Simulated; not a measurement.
# Cu2La2Se2O2, PBE +U: a self-consistent calculation at fixed positions

Program: an electronic-structure code (development build), plane waves with its own PAW datasets. The cell is strained, with displaced atoms. It was generated, and needn't be a real material.

## Input

Lengths are in Å, energies in eV and positions fractional. Keys for the starting density, mixing and convergence are left out.

```yaml
crystal:
  lattice:
    - [3.957505, -0.04769, 0.047445]
    - [-0.04769, 3.997612, 0.07887]
    - [0.102628, 0.170601, 8.876583]
  atoms:
    - { symbol: Cu, position: [0.204115, 0.768894, 0.487886] }
    - { symbol: Cu, position: [0.75756, 0.234353, 0.51371] }
    - { symbol: La, position: [0.271889, 0.255407, 0.137614] }
    - { symbol: La, position: [0.746829, 0.756511, 0.859255] }
    - { symbol: Se, position: [0.28029, 0.23711, 0.670872] }
    - { symbol: Se, position: [0.74929, 0.766602, 0.33883] }
    - { symbol: O, position: [0.262532, 0.744383, 0.002396] }
    - { symbol: O, position: [0.758364, 0.258505, 0.993251] }
kpoints:
  mp_grid: { grid: [5, 5, 2], shift: [0.5, 0.5, 0.5] }
magnetization:
  spin_polarized: true
scf:
  occupations: { method: fermi_dirac }
hamiltonian:
  pseudopotentials: { kind: paw }
  xc: pbe
  hubbard:
    projectors: all-electron-ortho-atomic
    sites:
      - { species: Cu, l: d, u_eff: 2.02 }
      - { species: O, l: p, u_eff: 5.46 }
basis:
  ecutwfc: 420
```

## Result

- Free energy: -37828.9395 eV per cell, -4728.6174 eV per atom (its zero depends on the PAW datasets)
- Energy extrapolated to zero smearing: -37828.9395 eV per cell
- Valence electrons: 104
- k-points at the start of the run: 25
- Spin: collinear, with every site's spin moment under 0.01 μB

Electrons near each atom are the smooth valence density's integral over a sphere (radii in Å: Cu 1.40, La 1.40, Se 1.40, O 0.95). The spheres may overlap, only waves up to 11 Å⁻¹ are summed, and the values aren't ionic charges.

| Atom | Electrons |
|---|---|
| Cu 1 | 18.71 |
| Cu 2 | 18.71 |
| La 3 | 8.28 |
| La 4 | 8.31 |
| Se 5 | 15.24 |
| Se 6 | 15.28 |
| O 7 | 5.82 |
| O 8 | 5.82 |

Long-wave Fourier components of the smooth valence density, as its integral over the cell times exp(-iG·r), in electrons:

| h k l | d, Å | Re | Im |
|---|---|---|---|
| 0 0 1 | 8.870 | -27.8 | 0.95 |
| 0 0 2 | 4.435 | 28.4 | 0.73 |
| 0 1 0 | 3.994 | 5.47 | -0.06 |
| 1 0 0 | 3.956 | 1.86 | 0.95 |
| 0 1 1 | 3.697 | 10.6 | -0.59 |
| 1 0 1 | 3.646 | 5.17 | -3.19 |
| 0 1 -1 | 3.590 | -20.6 | -0.74 |
| 1 0 -1 | 3.581 | -14.7 | 0.37 |
| 0 1 2 | 3.028 | -29.5 | 1.62 |
| 1 0 2 | 2.988 | -16.6 | 4.10 |
| 0 0 3 | 2.957 | -4.34 | -1.39 |
| 1 0 -2 | 2.917 | 27.7 | -1.23 |
| 0 1 -2 | 2.912 | 31.8 | 0.46 |
| 1 -1 0 | 2.846 | -8.13 | -4.93 |

This state isn't known to be the ground state.
